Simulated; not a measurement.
# NbLa, PBE: a self-consistent calculation at fixed positions

Program: an electronic-structure code (development build), plane waves with its own PAW datasets. The cell is a known structure type with other elements put in, then strained and with its atoms displaced. It was generated, and needn't be a real material.

## Input

Lengths are in Å, energies in eV and positions fractional. Keys for the starting density, mixing and convergence are left out.

```yaml
crystal:
  lattice:
    - [3.671291, 0.086417, 0.045419]
    - [0.086417, 3.717074, -0.07246]
    - [0.045419, -0.07246, 3.691596]
  atoms:
    - { symbol: Nb, position: [0.986183, 0.043547, 0.030681] }
    - { symbol: La, position: [0.446687, 0.510638, 0.47763] }
kpoints:
  mp_grid: { grid: [5, 5, 5], shift: [0.0, 0.5, 0.5] }
magnetization:
  spin_polarized: false
scf:
  occupations: { method: fermi_dirac }
  lower_state_search: "off"
hamiltonian:
  pseudopotentials: { kind: paw }
  xc: pbe
basis:
  ecutwfc: 420
```

## Result

- Free energy: -10800.9631 eV per cell, -5400.4816 eV per atom (its zero depends on the PAW datasets)
- Energy extrapolated to zero smearing: -10800.9027 eV per cell
- Valence electrons: 24
- k-points at the start of the run: 63
- Spin: not polarised

Electrons near each atom are the smooth valence density's integral over a sphere (radii in Å: Nb 1.40, La 1.40). The spheres may overlap, only waves up to 11 Å⁻¹ are summed, and the values aren't ionic charges.

| Atom | Electrons |
|---|---|
| Nb 1 | 11.27 |
| La 2 | 8.48 |

Long-wave Fourier components of the smooth valence density, as its integral over the cell times exp(-iG·r), in electrons:

| h k l | d, Å | Re | Im |
|---|---|---|---|
| 0 1 0 | 3.712 | 2.50 | -1.88 |
| 0 0 1 | 3.689 | 2.69 | -2.35 |
| 1 0 0 | 3.667 | 3.07 | -1.07 |
| 1 1 0 | 2.673 | 8.85 | -0.26 |
| 0 1 -1 | 2.670 | 8.96 | -1.13 |
| 1 0 1 | 2.635 | 8.48 | 0.80 |
| 1 0 -1 | 2.567 | 8.20 | 2.10 |
| 0 1 1 | 2.566 | 7.83 | -2.28 |
| 1 -1 0 | 2.549 | 7.77 | 3.06 |
| 1 1 -1 | 2.175 | 2.44 | -0.21 |
| 1 1 1 | 2.154 | 2.25 | -2.31 |
| 1 -1 1 | 2.143 | 2.60 | -0.23 |
| 1 -1 -1 | 2.054 | 1.79 | 1.65 |
| 0 2 0 | 1.856 | 3.70 | -1.79 |

This state isn't known to be the ground state.
